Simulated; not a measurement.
# RbAg2Sn2, a composed functional: a self-consistent calculation at fixed positions

Program: an electronic-structure code (development build), plane waves with its own PAW datasets. The cell is a known structure type with other elements put in, then strained and with its atoms displaced. It was generated, and needn't be a real material.

## Input

Lengths are in Å, energies in eV and positions fractional. Keys for the starting density, mixing and convergence are left out.

```yaml
crystal:
  lattice:
    - [0.016751, 4.942526, -0.018466]
    - [5.006788, 0.016751, -0.000814]
    - [2.51273, 2.501426, -5.885241]
  atoms:
    - { symbol: Rb, position: [0.002755, 0.992638, 0.014687] }
    - { symbol: Ag, position: [0.75223, 0.233465, 0.515195] }
    - { symbol: Ag, position: [0.260673, 0.738508, 0.509951] }
    - { symbol: Sn, position: [0.374191, 0.381783, 0.249771] }
    - { symbol: Sn, position: [0.632343, 0.627199, 0.746835] }
kpoints:
  mp_grid: { grid: [4, 4, 3], shift: [0.5, 0.0, 0.5] }
magnetization:
  spin_polarized: false
scf:
  occupations: { method: fermi_dirac, width: 0.0678 }
  lower_state_search: "off"
hamiltonian:
  pseudopotentials: { kind: paw }
  xc: { exchange: pbe, correlation: pbe }
basis:
  ecutwfc: 420
```

## Result

- Free energy: -30497.2300 eV per cell, -6099.4460 eV per atom (its zero depends on the PAW datasets)
- Energy extrapolated to zero smearing: -30497.2085 eV per cell
- Valence electrons: 75
- k-points at the start of the run: 24
- Spin: not polarised

Electrons near each atom are the smooth valence density's integral over a sphere (radii in Å: Rb 1.40, Ag 1.40, Sn 1.40). The spheres may overlap, only waves up to 11 Å⁻¹ are summed, and the values aren't ionic charges.

| Atom | Electrons |
|---|---|
| Rb 1 | 7.48 |
| Ag 2 | 18.00 |
| Ag 3 | 18.01 |
| Sn 4 | 12.18 |
| Sn 5 | 12.22 |

Long-wave Fourier components of the smooth valence density, as its integral over the cell times exp(-iG·r), in electrons:

| h k l | d, Å | Re | Im |
|---|---|---|---|
| 0 0 1 | 5.875 | -26.9 | 2.02 |
| 0 1 1 | 4.606 | -8.70 | -0.03 |
| 0 1 0 | 4.606 | -8.79 | 0.77 |
| 1 0 1 | 4.568 | -9.01 | -0.56 |
| 1 0 0 | 4.544 | -9.47 | 0.23 |
| 1 1 1 | 3.529 | -4.58 | -0.14 |
| 1 -1 0 | 3.506 | -4.38 | 3.42 |
| 0 1 2 | 3.086 | 15.9 | -0.66 |
| 0 1 -1 | 3.085 | 15.1 | 0.00 |
| 1 0 2 | 3.081 | 16.0 | -0.88 |
| 1 0 -1 | 3.059 | 17.4 | -0.01 |
| 1 1 2 | 3.033 | 29.3 | -3.45 |
| 1 1 0 | 3.018 | 29.3 | 1.33 |
| 1 -1 1 | 3.017 | 29.4 | -5.87 |

This state isn't known to be the ground state.
